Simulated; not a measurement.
# V2F4, r2SCAN: a self-consistent calculation at fixed positions

Program: an electronic-structure code (development build), plane waves with its own PAW datasets. The cell is a known structure type with other elements put in, at an estimated volume. It was generated, and needn't be a real material.

## Input

Lengths are in Å, energies in eV and positions fractional. Keys for the starting density, mixing and convergence are left out.

```yaml
crystal:
  lattice:
    - [4.74814306, 0.0, 0.0]
    - [0.0, 4.74814306, 0.0]
    - [0.0, 0.0, 3.34751871]
  atoms:
    - { symbol: V, position: [0.0, 0.0, 0.0] }
    - { symbol: V, position: [0.5, 0.5, 0.5] }
    - { symbol: F, position: [0.301, 0.301, 0.0] }
    - { symbol: F, position: [0.199, 0.801, 0.5] }
    - { symbol: F, position: [0.699, 0.699, 0.0] }
    - { symbol: F, position: [0.801, 0.199, 0.5] }
kpoints:
  mp_grid: { grid: [4, 4, 5], shift: [0.0, 0.0, 0.5] }
magnetization:
  spin_polarized: true
scf:
  occupations: { method: fermi_dirac }
hamiltonian:
  pseudopotentials: { kind: paw }
  xc: r2scan
basis:
  ecutwfc: 500
```

## Result

- Free energy: -9079.6929 eV per cell, -1513.2822 eV per atom (its zero depends on the PAW datasets)
- Energy extrapolated to zero smearing: -9079.6929 eV per cell
- Valence electrons: 54
- k-points at the start of the run: 18
- Spin: collinear
- Total spin moment of the cell: about 6.0 μB

Electrons near each atom are the smooth valence density's integral over a sphere (radii in Å: V 1.40, F 0.96). The spheres may overlap, only waves up to 11 Å⁻¹ are summed, and the values aren't ionic charges. The spin moments are the program's own, from other spheres that don't overlap.

| Atom | Electrons | Spin moment, μB |
|---|---|---|
| V 1 | 12.18 | 2.23 |
| V 2 | 12.18 | 2.23 |
| F 3 | 6.78 | 0.03 |
| F 4 | 6.78 | 0.03 |
| F 5 | 6.78 | 0.03 |
| F 6 | 6.78 | 0.03 |

Long-wave Fourier components of the smooth valence density, as its integral over the cell times exp(-iG·r), in electrons:

| h k l | d, Å | Re | Im |
|---|---|---|---|
| 1 1 0 | 3.357 | 20.2 | 0.00 |
| 1 -1 0 | 3.357 | 20.2 | 0.00 |
| 0 1 1 | 2.736 | 9.18 | 0.00 |
| 0 1 -1 | 2.736 | 9.18 | 0.00 |
| 1 0 1 | 2.736 | 9.18 | 0.00 |
| 1 0 -1 | 2.736 | 9.18 | 0.00 |
| 0 2 0 | 2.374 | -1.06 | 0.00 |
| 2 0 0 | 2.374 | -1.06 | 0.00 |
| 1 1 1 | 2.371 | -17.0 | 0.00 |
| 1 1 -1 | 2.371 | -17.0 | 0.00 |
| 1 -1 1 | 2.371 | 17.0 | 0.00 |
| 1 -1 -1 | 2.371 | 17.0 | 0.00 |
| 1 2 0 | 2.123 | 9.65 | 0.00 |
| 1 -2 0 | 2.123 | -9.65 | 0.00 |

This state isn't known to be the ground state.
